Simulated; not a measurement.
# Sr2Mg2F8, r2SCAN: a self-consistent calculation at fixed positions

Program: an electronic-structure code (development build), plane waves with its own PAW datasets. The cell is a slab in vacuum. It was generated, and needn't be a real material.

## Input

Lengths are in Å, energies in eV and positions fractional. Keys for the starting density, mixing and convergence are left out.

```yaml
crystal:
  lattice:
    - [9.418015, 0.0, 0.0]
    - [-0.006625, 5.547039, 0.0]
    - [0.0, 0.0, 13.765627]
  atoms:
    - { symbol: Sr, position: [0.416068, 0.952423, 0.078827] }
    - { symbol: Sr, position: [0.757613, 0.452172, 0.065121] }
    - { symbol: Mg, position: [0.186863, 0.406383, 0.008909] }
    - { symbol: Mg, position: [0.98168, 0.910862, 0.126016] }
    - { symbol: F, position: [0.545023, 0.689895, 0.190312] }
    - { symbol: F, position: [0.895855, 0.200203, 0.181591] }
    - { symbol: F, position: [0.034062, 0.568907, 0.094507] }
    - { symbol: F, position: [0.132374, 0.077156, 0.052721] }
    - { symbol: F, position: [0.582538, 0.206365, 0.163819] }
    - { symbol: F, position: [0.84658, 0.70959, 0.207965] }
    - { symbol: F, position: [0.316309, 0.378149, 0.127276] }
    - { symbol: F, position: [0.846494, 0.892628, 0.012679] }
kpoints:
  mp_grid: { grid: [2, 3, 1], shift: [0.0, 0.0, 0.0] }
magnetization:
  spin_polarized: false
scf:
  occupations: { method: cold, width: 0.0993 }
  lower_state_search: "off"
hamiltonian:
  pseudopotentials: { kind: paw }
  xc: r2scan
basis:
  ecutwfc: 500
```

## Result

- Free energy: -17451.9592 eV per cell, -1454.3299 eV per atom (its zero depends on the PAW datasets)
- Energy extrapolated to zero smearing: -17451.9628 eV per cell
- Valence electrons: 96
- k-points at the start of the run: 4
- Spin: not polarised

Electrons near each atom are the smooth valence density's integral over a sphere (radii in Å: Sr 1.40, Mg 1.40, F 0.96). The spheres may overlap, only waves up to 11 Å⁻¹ are summed, and the values aren't ionic charges.

| Atom | Electrons |
|---|---|
| Sr 1 | 7.96 |
| Sr 2 | 7.93 |
| Mg 3 | 9.04 |
| Mg 4 | 9.61 |
| F 5 | 6.60 |
| F 6 | 6.70 |
| F 7 | 6.72 |
| F 8 | 6.76 |
| F 9 | 6.65 |
| F 10 | 6.66 |
| F 11 | 6.67 |
| F 12 | 6.72 |

Long-wave Fourier components of the smooth valence density, as the integral over the cell of the density times exp(-iG·r), in electrons:

| h k l | d, Å | Re | Im |
|---|---|---|---|
| 0 0 1 | 13.766 | 68.0 | -53.6 |
| 1 0 0 | 9.418 | 15.1 | 5.40 |
| 1 0 1 | 7.773 | 23.0 | -6.80 |
| 1 0 -1 | 7.773 | 4.44 | 1.67 |
| 0 0 2 | 6.883 | 14.2 | -60.7 |
| 1 0 2 | 5.557 | 13.5 | -20.8 |
| 1 0 -2 | 5.557 | 7.82 | -7.30 |
| 0 1 0 | 5.547 | 0.19 | -1.09 |
| 0 1 1 | 5.145 | 1.99 | -3.20 |
| 0 1 -1 | 5.145 | -0.38 | -3.25 |
| 1 -1 0 | 4.782 | 13.8 | -0.78 |
| 1 1 0 | 4.777 | -8.17 | 7.03 |
| 2 0 0 | 4.709 | 5.76 | 7.89 |
| 0 0 3 | 4.588 | -14.4 | -29.2 |

This state isn't known to be the ground state.
